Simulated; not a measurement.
# IrSi3La, HSE06: a self-consistent calculation at fixed positions

Program: an electronic-structure code (development build), plane waves with its own PAW datasets. The cell is strained, with displaced atoms. It was generated, and needn't be a real material.

## Input

Lengths are in Å, energies in eV and positions fractional. Keys for the starting density, mixing and convergence are left out.

```yaml
crystal:
  lattice:
    - [0.008375, 4.336379, -0.002518]
    - [4.343178, 0.008375, 0.00309]
    - [2.172227, 2.175269, -4.970363]
  atoms:
    - { symbol: Ir, position: [0.956285, 0.998252, 0.019785], spin: 1.0 }
    - { symbol: Si, position: [0.748436, 0.791373, 0.429043] }
    - { symbol: Si, position: [0.670926, 0.139959, 0.776012] }
    - { symbol: Si, position: [0.037746, 0.613543, 0.802891] }
    - { symbol: La, position: [0.307567, 0.298644, 0.324227] }
kpoints:
  mp_grid: { grid: [3, 3, 2], shift: [0, 0, 0] }
magnetization:
  spin_polarized: true
scf:
  occupations: { method: fermi_dirac }
hamiltonian:
  pseudopotentials: { kind: paw }
  xc: hse06
basis:
  ecutwfc: 420
```

## Result

The hybrid ran on the mesh above. Its free energy and density were then corrected to a 5×5×4 mesh, by adding the change that a PBE run showed between the two meshes.

- Free energy: -20102.9507 eV per cell, -4020.5901 eV per atom (its zero depends on the PAW datasets)
- Valence electrons: 40
- k-points at the start of the run: 10
- Spin: collinear, with every site's spin moment under 0.01 μB

Electrons near each atom are the smooth valence density's integral over a sphere (radii in Å: Ir 1.40, Si 1.40, La 1.40). The spheres may overlap, only waves up to 11 Å⁻¹ are summed, and the values aren't ionic charges.

| Atom | Electrons |
|---|---|
| Ir 1 | 16.67 |
| Si 2 | 4.06 |
| Si 3 | 3.73 |
| Si 4 | 3.47 |
| La 5 | 8.24 |

Long-wave Fourier components of the smooth valence density, as its integral over the cell times exp(-iG·r), in electrons:

| h k l | d, Å | Re | Im |
|---|---|---|---|
| 0 0 1 | 4.971 | 9.42 | -4.51 |
| 0 1 0 | 3.982 | 11.1 | -3.83 |
| 0 1 1 | 3.978 | 8.54 | 0.78 |
| 1 0 1 | 3.976 | 8.44 | 5.45 |
| 1 0 0 | 3.973 | 10.9 | 1.07 |
| 1 1 1 | 3.075 | 12.9 | 3.96 |
| 1 -1 0 | 3.063 | 12.9 | 2.48 |
| 0 1 -1 | 2.636 | 10.9 | 1.31 |
| 1 0 2 | 2.635 | 10.8 | 1.34 |
| 0 1 2 | 2.633 | 10.8 | -0.57 |
| 1 0 -1 | 2.631 | 11.2 | 2.89 |
| 1 1 0 | 2.615 | 5.15 | 5.58 |
| 1 1 2 | 2.615 | 7.50 | -4.16 |
| 1 -1 1 | 2.610 | 6.37 | -2.99 |

This state isn't known to be the ground state.
